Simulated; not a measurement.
# Pt6Eu2P2, a composed functional: a self-consistent calculation at fixed positions

Program: an electronic-structure code (development build), plane waves with its own PAW datasets. The cell is strained, with displaced atoms. It was generated, and needn't be a real material.

## Input

Lengths are in Å, energies in eV and positions fractional. Keys for the starting density, mixing and convergence are left out.

```yaml
crystal:
  lattice:
    - [5.560174, 0.012646, 0.024278]
    - [0.012646, 5.577733, -0.013444]
    - [0.02291, -0.012687, 5.300601]
  atoms:
    - { symbol: Pt, position: [0.022645, 0.507029, 0.152149] }
    - { symbol: Pt, position: [0.492468, 0.986254, 0.852346] }
    - { symbol: Pt, position: [0.244494, 0.243471, 0.493863] }
    - { symbol: Pt, position: [0.243555, 0.747319, 0.506276] }
    - { symbol: Pt, position: [0.752875, 0.729497, 0.490163] }
    - { symbol: Pt, position: [0.747787, 0.257808, 0.500403] }
    - { symbol: Eu, position: [0.997486, 0.00441, 0.002911] }
    - { symbol: Eu, position: [0.503472, 0.503957, 0.987622] }
    - { symbol: P, position: [0.009204, 0.504496, 0.728488] }
    - { symbol: P, position: [0.501514, 0.000467, 0.279183] }
kpoints:
  mp_grid: { grid: [3, 3, 4], shift: [0.0, 0.0, 0.0] }
magnetization:
  spin_polarized: false
scf:
  occupations: { method: fermi_dirac, width: 0.0245 }
  lower_state_search: standard
hamiltonian:
  pseudopotentials: { kind: paw }
  xc: { exchange: r2scan, correlation: pbe }
basis:
  ecutwfc: 500
```

## Result

- Free energy: -94280.8694 eV per cell, -9428.0869 eV per atom (its zero depends on the PAW datasets)
- Energy extrapolated to zero smearing: -94280.8646 eV per cell
- Valence electrons: 152
- k-points at the start of the run: 19
- Spin: not polarised

Electrons near each atom are the smooth valence density's integral over a sphere (radii in Å: Pt 1.40, Eu 1.40, P 1.39). The spheres may overlap, only waves up to 11 Å⁻¹ are summed, and the values aren't ionic charges.

| Atom | Electrons |
|---|---|
| Pt 1 | 17.49 |
| Pt 2 | 17.41 |
| Pt 3 | 17.41 |
| Pt 4 | 17.45 |
| Pt 5 | 17.39 |
| Pt 6 | 17.34 |
| Eu 7 | 14.77 |
| Eu 8 | 14.79 |
| P 9 | 5.85 |
| P 10 | 5.68 |

Long-wave Fourier components of the smooth valence density, as its integral over the cell times exp(-iG·r), in electrons:

| h k l | d, Å | Re | Im |
|---|---|---|---|
| 0 1 0 | 5.578 | -2.41 | 1.97 |
| 1 0 0 | 5.560 | 1.07 | -2.56 |
| 0 0 1 | 5.300 | -16.5 | -0.29 |
| 1 1 0 | 3.947 | -8.13 | -1.90 |
| 1 -1 0 | 3.929 | -8.58 | -0.70 |
| 1 0 1 | 3.853 | -1.32 | -18.0 |
| 0 1 -1 | 3.852 | 2.94 | -13.8 |
| 0 1 1 | 3.833 | 1.45 | 16.0 |
| 1 0 -1 | 3.820 | -1.18 | 15.8 |
| 1 -1 1 | 3.171 | 7.50 | 3.23 |
| 1 1 1 | 3.170 | 9.71 | 3.88 |
| 1 1 -1 | 3.161 | 4.25 | -0.77 |
| 1 -1 -1 | 3.142 | 6.58 | 5.01 |
| 0 2 0 | 2.789 | 0.71 | -2.97 |

This state isn't known to be the ground state.
